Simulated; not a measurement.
# Li2Cl8Gd2, r2SCAN: a self-consistent calculation at fixed positions

Program: an electronic-structure code (development build), plane waves with its own PAW datasets. The cell is disordered. It was generated, and needn't be a real material.

## Input

Lengths are in Å, energies in eV and positions fractional. Keys for the starting density, mixing and convergence are left out.

```yaml
crystal:
  lattice:
    - [7.736855, 0.454292, 0.446597]
    - [-1.525878, 6.274569, -0.945772]
    - [0.744205, -0.599461, 6.491416]
  atoms:
    - { symbol: Li, position: [0.438106, 0.70029, 0.78255] }
    - { symbol: Li, position: [0.252937, 0.377064, 0.092515] }
    - { symbol: Cl, position: [0.597637, 0.463874, 0.392532] }
    - { symbol: Cl, position: [0.769297, 0.904594, 0.55614] }
    - { symbol: Cl, position: [0.741234, 0.735465, 0.13283] }
    - { symbol: Cl, position: [0.033447, 0.067872, 0.288361] }
    - { symbol: Cl, position: [0.578835, 0.235776, 0.927233] }
    - { symbol: Cl, position: [0.850008, 0.275106, 0.133834] }
    - { symbol: Cl, position: [0.013627, 0.663937, 0.282233] }
    - { symbol: Cl, position: [0.14816, 0.960367, 0.851496] }
    - { symbol: Gd, position: [0.40383, 0.968687, 0.397473] }
    - { symbol: Gd, position: [0.953288, 0.461326, 0.702125] }
kpoints:
  mp_grid: { grid: [3, 3, 3], shift: [0.0, 0.0, 0.0] }
magnetization:
  spin_polarized: false
scf:
  occupations: { method: gaussian, width: 0.0247 }
  lower_state_search: standard
hamiltonian:
  pseudopotentials: { kind: paw }
  xc: r2scan
basis:
  ecutwfc: 500
```

## Result

- Free energy: -27766.6508 eV per cell, -2313.8876 eV per atom (its zero depends on the PAW datasets)
- Energy extrapolated to zero smearing: -27766.6485 eV per cell
- Valence electrons: 98
- k-points at the start of the run: 14
- Spin: not polarised

Electrons near each atom are the smooth valence density's integral over a sphere (radii in Å: Li 1.40, Cl 1.28, Gd 1.40). The spheres may overlap, only waves up to 11 Å⁻¹ are summed, and the values aren't ionic charges.

| Atom | Electrons |
|---|---|
| Li 1 | 2.21 |
| Li 2 | 2.29 |
| Cl 3 | 6.17 |
| Cl 4 | 6.21 |
| Cl 5 | 6.20 |
| Cl 6 | 6.16 |
| Cl 7 | 6.15 |
| Cl 8 | 6.13 |
| Cl 9 | 6.16 |
| Cl 10 | 6.16 |
| Gd 11 | 15.61 |
| Gd 12 | 15.60 |

Long-wave Fourier components of the smooth valence density, as its integral over the cell times exp(-iG·r), in electrons:

| h k l | d, Å | Re | Im |
|---|---|---|---|
| 1 0 0 | 7.571 | 9.32 | 9.83 |
| 0 0 1 | 6.292 | -10.1 | -8.43 |
| 0 1 0 | 6.235 | 4.34 | 0.19 |
| 1 -1 0 | 5.211 | -16.4 | -13.6 |
| 1 0 1 | 5.161 | 4.02 | 11.1 |
| 0 1 -1 | 5.061 | -10.3 | 4.02 |
| 1 -1 1 | 4.716 | 4.64 | -9.05 |
| 1 0 -1 | 4.570 | 5.89 | -6.10 |
| 1 1 0 | 4.494 | -12.2 | -15.3 |
| 0 1 1 | 3.986 | -2.53 | -18.9 |
| 1 1 -1 | 3.835 | 10.6 | 9.95 |
| 2 0 0 | 3.785 | 15.2 | 9.15 |
| 1 -1 -1 | 3.553 | 9.89 | 9.02 |
| 1 1 1 | 3.502 | 9.03 | 3.40 |

This state isn't known to be the ground state.
